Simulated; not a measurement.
# Cd2P2S6, HSE06: a self-consistent calculation at fixed positions

Program: an electronic-structure code (development build), plane waves with its own PAW datasets. The cell matches entry 2101404 of the Crystallography Open Database, at 1.024 times its volume per atom.

## Input

Lengths are in Å, energies in eV and positions fractional. Keys for the starting density, mixing and convergence are left out.

```yaml
crystal:
  lattice:
    - [3.136723, 5.432962, 0.0]
    - [-3.136723, 5.432962, 0.0]
    - [-3.136723, 1.810984, 6.548283]
  atoms:
    - { symbol: Cd, position: [0.3291, 0.3418, 0.9873] }
    - { symbol: Cd, position: [0.67128, 0.65744, 0.01394] }
    - { symbol: P, position: [0.0567, 0.8866, 0.17] }
    - { symbol: P, position: [0.9424, 0.1152, 0.8271] }
    - { symbol: S, position: [0.7651, 0.1362, 0.2603] }
    - { symbol: S, position: [0.0987, 0.5048, 0.2603] }
    - { symbol: S, position: [0.3965, 0.8384, 0.2603] }
    - { symbol: S, position: [0.2303, 0.8648, 0.7413] }
    - { symbol: S, position: [0.9049, 0.489, 0.7413] }
    - { symbol: S, position: [0.6061, 0.1636, 0.7413] }
kpoints:
  mp_grid: { grid: [2, 2, 2], shift: [0, 0, 0] }
magnetization:
  spin_polarized: false
scf:
  occupations: { method: fermi_dirac }
hamiltonian:
  pseudopotentials: { kind: paw }
  xc: hse06
basis:
  ecutwfc: 420
```

## Result

The hybrid ran on the mesh above. Its free energy and density were then corrected to a 4×4×3 mesh, by adding the change that a PBE run showed between the two meshes.

- Free energy: -23448.5169 eV per cell, -2344.8517 eV per atom (its zero depends on the PAW datasets)
- Valence electrons: 86
- k-points at the start of the run: 8
- Spin: not polarised

Electrons near each atom are the smooth valence density's integral over a sphere (radii in Å: Cd 1.40, P 1.39, S 1.32). The spheres may overlap, only waves up to 11 Å⁻¹ are summed, and the values aren't ionic charges.

| Atom | Electrons |
|---|---|
| Cd 1 | 18.60 |
| Cd 2 | 18.58 |
| P 3 | 5.32 |
| P 4 | 5.45 |
| S 5 | 5.40 |
| S 6 | 5.40 |
| S 7 | 5.40 |
| S 8 | 5.43 |
| S 9 | 5.43 |
| S 10 | 5.43 |

Long-wave Fourier components of the smooth valence density, as its integral over the cell times exp(-iG·r), in electrons:

| h k l | d, Å | Re | Im |
|---|---|---|---|
| 0 0 1 | 6.548 | 37.8 | -0.10 |
| 0 1 1 | 5.236 | -8.67 | 0.04 |
| 1 0 0 | 5.236 | -8.68 | 0.03 |
| 1 1 0 | 5.236 | -8.68 | -0.03 |
| 0 1 0 | 4.754 | -11.9 | -0.29 |
| 1 0 -1 | 4.754 | -11.9 | -0.30 |
| 1 1 1 | 4.754 | -11.9 | 0.30 |
| 1 1 -1 | 3.643 | -12.7 | -0.26 |
| 1 0 1 | 3.643 | -12.7 | 0.26 |
| 0 1 2 | 3.643 | -12.7 | 0.26 |
| 0 0 2 | 3.274 | 8.27 | -0.08 |
| 0 1 -1 | 3.184 | -18.8 | -0.10 |
| 1 0 -2 | 3.184 | -18.9 | -0.11 |
| 1 1 2 | 3.184 | -18.9 | 0.11 |

This state isn't known to be the ground state.
